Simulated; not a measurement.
# Tl4O2, PBE: a self-consistent calculation at fixed positions

Program: an electronic-structure code (development build), plane waves with its own PAW datasets. The cell is strained, with displaced atoms. It was generated, and needn't be a real material.

## Input

Lengths are in Å, energies in eV and positions fractional. Keys for the starting density, mixing and convergence are left out.

```yaml
crystal:
  lattice:
    - [1.770201, 3.105287, 0.020835]
    - [-1.714825, 3.073315, 0.039805]
    - [-0.086511, -1.933938, 12.559824]
  atoms:
    - { symbol: Tl, position: [0.323771, 0.268187, 0.874754] }
    - { symbol: Tl, position: [0.767181, 0.657129, 0.123219] }
    - { symbol: Tl, position: [0.130632, 0.133538, 0.360647] }
    - { symbol: Tl, position: [0.830959, 0.86674, 0.636423] }
    - { symbol: O, position: [0.373453, 0.484182, 0.257069] }
    - { symbol: O, position: [0.57774, 0.541518, 0.73801] }
kpoints:
  mp_grid: { grid: [6, 6, 2], shift: [0.5, 0.0, 0.5] }
magnetization:
  spin_polarized: false
scf:
  occupations: { method: fermi_dirac, width: 0.0344 }
  lower_state_search: "off"
hamiltonian:
  pseudopotentials: { kind: paw }
  xc: pbe
basis:
  ecutwfc: 420
```

## Result

- Free energy: -46909.3631 eV per cell, -7818.2272 eV per atom (its zero depends on the PAW datasets)
- Energy extrapolated to zero smearing: -46909.3623 eV per cell
- Valence electrons: 64
- k-points at the start of the run: 36
- Spin: not polarised

Electrons near each atom are the smooth valence density's integral over a sphere (radii in Å: Tl 1.40, O 0.95). The spheres may overlap, only waves up to 11 Å⁻¹ are summed, and the values aren't ionic charges.

| Atom | Electrons |
|---|---|
| Tl 1 | 11.19 |
| Tl 2 | 11.20 |
| Tl 3 | 11.27 |
| Tl 4 | 11.27 |
| O 5 | 5.54 |
| O 6 | 5.53 |

Long-wave Fourier components of the smooth valence density, as its integral over the cell times exp(-iG·r), in electrons:

| h k l | d, Å | Re | Im |
|---|---|---|---|
| 0 0 1 | 12.578 | 0.81 | -0.04 |
| 0 0 2 | 6.289 | -14.5 | -0.42 |
| 0 0 3 | 4.192 | 4.80 | 0.27 |
| 0 0 4 | 3.144 | -19.2 | -0.33 |
| 1 1 -1 | 3.073 | 1.65 | 1.17 |
| 1 1 0 | 3.058 | -8.93 | 0.69 |
| 1 0 0 | 3.049 | -1.36 | 0.58 |
| 1 0 -1 | 3.019 | -1.97 | 4.41 |
| 0 1 0 | 3.006 | -4.21 | -0.39 |
| 0 1 -1 | 2.965 | -8.11 | -3.00 |
| 1 1 -2 | 2.918 | -11.2 | -1.90 |
| 1 0 1 | 2.910 | -10.9 | -4.62 |
| 0 1 1 | 2.885 | -9.00 | 1.29 |
| 1 1 1 | 2.878 | -14.7 | 0.05 |

This state isn't known to be the ground state.
